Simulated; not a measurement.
# Sm3OGe, PBE: a self-consistent calculation at fixed positions

Program: an electronic-structure code (development build), plane waves with its own PAW datasets. The cell is a known structure type with other elements put in, at an estimated volume. It was generated, and needn't be a real material.

## Input

Lengths are in Å, energies in eV and positions fractional. Keys for the starting density, mixing and convergence are left out.

```yaml
crystal:
  lattice:
    - [4.781979, 0.0, 0.0]
    - [0.0, 4.781979, 0.0]
    - [0.0, 0.0, 4.781979]
  atoms:
    - { symbol: Sm, position: [0.5, 0.5, 0.0], spin: 5.0 }
    - { symbol: Sm, position: [0.0, 0.5, 0.5], spin: 5.0 }
    - { symbol: Sm, position: [0.5, 0.0, 0.5], spin: 5.0 }
    - { symbol: O, position: [0.5, 0.5, 0.5] }
    - { symbol: Ge, position: [0.0, 0.0, 0.0] }
kpoints:
  mp_grid: { grid: [4, 4, 4], shift: [0.0, 0.0, 0.0] }
magnetization:
  spin_polarized: true
scf:
  occupations: { method: fermi_dirac }
hamiltonian:
  pseudopotentials: { kind: paw }
  xc: pbe
basis:
  ecutwfc: 420
```

## Result

- Free energy: -29601.1331 eV per cell, -5920.2266 eV per atom (its zero depends on the PAW datasets)
- Energy extrapolated to zero smearing: -29600.8340 eV per cell
- Valence electrons: 68
- k-points at the start of the run: 10
- Spin: collinear
- Total spin moment of the cell: about 18.0 μB

Electrons near each atom are the smooth valence density's integral over a sphere (radii in Å: Sm 1.40, O 0.95, Ge 1.40). The spheres may overlap, only waves up to 11 Å⁻¹ are summed, and the values aren't ionic charges. The spin moments are the program's own, from other spheres that don't overlap.

| Atom | Electrons | Spin moment, μB |
|---|---|---|
| Sm 1 | 13.88 | 5.46 |
| Sm 2 | 13.88 | 5.46 |
| Sm 3 | 13.88 | 5.46 |
| O 4 | 5.73 | -0.08 |
| Ge 5 | 12.88 | -0.17 |

Long-wave Fourier components of the smooth valence density, as its integral over the cell times exp(-iG·r), in electrons:

| h k l | d, Å | Re | Im |
|---|---|---|---|
| 0 0 1 | 4.782 | -5.54 | 0.00 |
| 0 1 0 | 4.782 | -5.54 | 0.00 |
| 1 0 0 | 4.782 | -5.54 | 0.00 |
| 0 1 1 | 3.381 | 5.45 | 0.00 |
| 0 1 -1 | 3.381 | 5.45 | 0.00 |
| 1 0 1 | 3.381 | 5.45 | 0.00 |
| 1 0 -1 | 3.381 | 5.45 | 0.00 |
| 1 1 0 | 3.381 | 5.45 | 0.00 |
| 1 -1 0 | 3.381 | 5.45 | 0.00 |
| 1 1 1 | 2.761 | 29.0 | 0.00 |
| 1 1 -1 | 2.761 | 29.0 | 0.00 |
| 1 -1 1 | 2.761 | 29.0 | 0.00 |
| 1 -1 -1 | 2.761 | 29.0 | 0.00 |
| 0 0 2 | 2.391 | 32.5 | 0.00 |

This state isn't known to be the ground state. An open f shell has many self-consistent states, and a run often ends in a higher one.
